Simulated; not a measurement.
# Cs2NaVCl6, r2SCAN: a self-consistent calculation at fixed positions

Program: an electronic-structure code (development build), plane waves with its own PAW datasets. The cell matches entry 4514492 of the Crystallography Open Database, at 1.043 times its volume per atom.

## Input

Lengths are in Å, energies in eV and positions fractional. Keys for the starting density, mixing and convergence are left out.

```yaml
crystal:
  lattice:
    - [0.0, 5.248169, 5.248169]
    - [5.248169, 0.0, 5.248169]
    - [5.248169, 5.248169, 0.0]
  atoms:
    - { symbol: Cs, position: [0.25, 0.25, 0.25] }
    - { symbol: Cs, position: [0.75, 0.75, 0.75] }
    - { symbol: Na, position: [0.5, 0.5, 0.5] }
    - { symbol: V, position: [0.0, 0.0, 0.0] }
    - { symbol: Cl, position: [0.23135, 0.76865, 0.76865] }
    - { symbol: Cl, position: [0.76865, 0.23135, 0.76865] }
    - { symbol: Cl, position: [0.76865, 0.23135, 0.23135] }
    - { symbol: Cl, position: [0.23135, 0.76865, 0.23135] }
    - { symbol: Cl, position: [0.76865, 0.76865, 0.23135] }
    - { symbol: Cl, position: [0.23135, 0.23135, 0.76865] }
kpoints:
  mp_grid: { grid: [3, 3, 3], shift: [0.0, 0.0, 0.0] }
magnetization:
  spin_polarized: false
scf:
  occupations: { method: fermi_dirac }
  lower_state_search: "off"
hamiltonian:
  pseudopotentials: { kind: paw }
  xc: r2scan
basis:
  ecutwfc: 500
```

## Result

- Free energy: -22297.8260 eV per cell, -2229.7826 eV per atom (its zero depends on the PAW datasets)
- Energy extrapolated to zero smearing: -22297.6423 eV per cell
- Valence electrons: 82
- k-points at the start of the run: 4
- Spin: not polarised

Electrons near each atom are the smooth valence density's integral over a sphere (radii in Å: Cs 1.40, Na 1.40, V 1.40, Cl 1.28). The spheres may overlap, only waves up to 11 Å⁻¹ are summed, and the values aren't ionic charges.

| Atom | Electrons |
|---|---|
| Cs 1 | 6.67 |
| Cs 2 | 6.67 |
| Na 3 | 8.21 |
| V 4 | 11.92 |
| Cl 5 | 6.24 |
| Cl 6 | 6.24 |
| Cl 7 | 6.24 |
| Cl 8 | 6.24 |
| Cl 9 | 6.24 |
| Cl 10 | 6.24 |

Long-wave Fourier components of the smooth valence density, as its integral over the cell times exp(-iG·r), in electrons:

| h k l | d, Å | Re | Im |
|---|---|---|---|
| 0 0 1 | 6.060 | 7.41 | 0.00 |
| 0 1 0 | 6.060 | 7.41 | 0.00 |
| 1 0 0 | 6.060 | 7.41 | 0.00 |
| 1 1 1 | 6.060 | 7.41 | 0.00 |
| 0 1 1 | 5.248 | 18.2 | 0.00 |
| 1 0 1 | 5.248 | 18.2 | 0.00 |
| 1 1 0 | 5.248 | 18.2 | 0.00 |
| 0 1 -1 | 3.711 | 16.3 | 0.00 |
| 1 0 -1 | 3.711 | 16.3 | 0.00 |
| 1 1 2 | 3.711 | 16.3 | 0.00 |
| 1 2 1 | 3.711 | 16.3 | 0.00 |
| 1 -1 0 | 3.711 | 16.3 | 0.00 |
| 2 1 1 | 3.711 | 16.3 | 0.00 |
| 0 1 2 | 3.165 | 0.86 | 0.00 |

This state isn't known to be the ground state.
